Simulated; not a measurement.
# LaNi2Si2, PBE: a self-consistent calculation at fixed positions

Program: an electronic-structure code (development build), plane waves with its own PAW datasets. The cell is a crystal's, with a point defect. It was generated, and needn't be a real material.

## Input

Lengths are in Å, energies in eV and positions fractional. Keys for the starting density, mixing and convergence are left out.

```yaml
crystal:
  lattice:
    - [0.000498, 4.168283, -0.004372]
    - [4.163924, 0.000498, 0.012552]
    - [2.067022, 2.089681, -5.029911]
  atoms:
    - { symbol: La, position: [0.993959, 0.988014, 0.012936] }
    - { symbol: Ni, position: [0.757479, 0.252758, 0.493223] }
    - { symbol: Ni, position: [0.23842, 0.763226, 0.501197] }
    - { symbol: Si, position: [0.403681, 0.381402, 0.239552] }
    - { symbol: Si, position: [0.609683, 0.616984, 0.747869] }
kpoints:
  mp_grid: { grid: [5, 5, 4], shift: [0.0, 0.5, 0.5] }
magnetization:
  spin_polarized: false
scf:
  occupations: { method: fermi_dirac }
  lower_state_search: "off"
hamiltonian:
  pseudopotentials: { kind: paw }
  xc: pbe
basis:
  ecutwfc: 420
```

## Result

- Free energy: -19204.7941 eV per cell, -3840.9588 eV per atom (its zero depends on the PAW datasets)
- Energy extrapolated to zero smearing: -19204.7303 eV per cell
- Valence electrons: 55
- k-points at the start of the run: 50
- Spin: not polarised

Electrons near each atom are the smooth valence density's integral over a sphere (radii in Å: La 1.40, Ni 1.38, Si 1.40). The spheres may overlap, only waves up to 11 Å⁻¹ are summed, and the values aren't ionic charges.

| Atom | Electrons |
|---|---|
| La 1 | 8.24 |
| Ni 2 | 17.69 |
| Ni 3 | 17.68 |
| Si 4 | 3.53 |
| Si 5 | 3.51 |

Long-wave Fourier components of the smooth valence density, as its integral over the cell times exp(-iG·r), in electrons:

| h k l | d, Å | Re | Im |
|---|---|---|---|
| 0 0 1 | 5.034 | -24.8 | -1.17 |
| 0 1 0 | 3.856 | 3.94 | 0.37 |
| 1 0 1 | 3.854 | 2.35 | -0.27 |
| 1 0 0 | 3.848 | 4.55 | 0.37 |
| 0 1 1 | 3.840 | 1.38 | -0.09 |
| 1 1 1 | 2.946 | -21.2 | 0.66 |
| 1 -1 0 | 2.946 | -21.0 | -1.95 |
| 0 1 -1 | 2.621 | 3.68 | 0.46 |
| 1 0 2 | 2.617 | 4.27 | -0.33 |
| 1 0 -1 | 2.611 | 1.60 | 0.30 |
| 0 1 2 | 2.605 | 6.00 | -0.21 |
| 1 -1 1 | 2.549 | 27.5 | 1.68 |
| 1 1 0 | 2.546 | 27.9 | -0.62 |
| 1 1 2 | 2.540 | 27.5 | -0.20 |

This state isn't known to be the ground state.
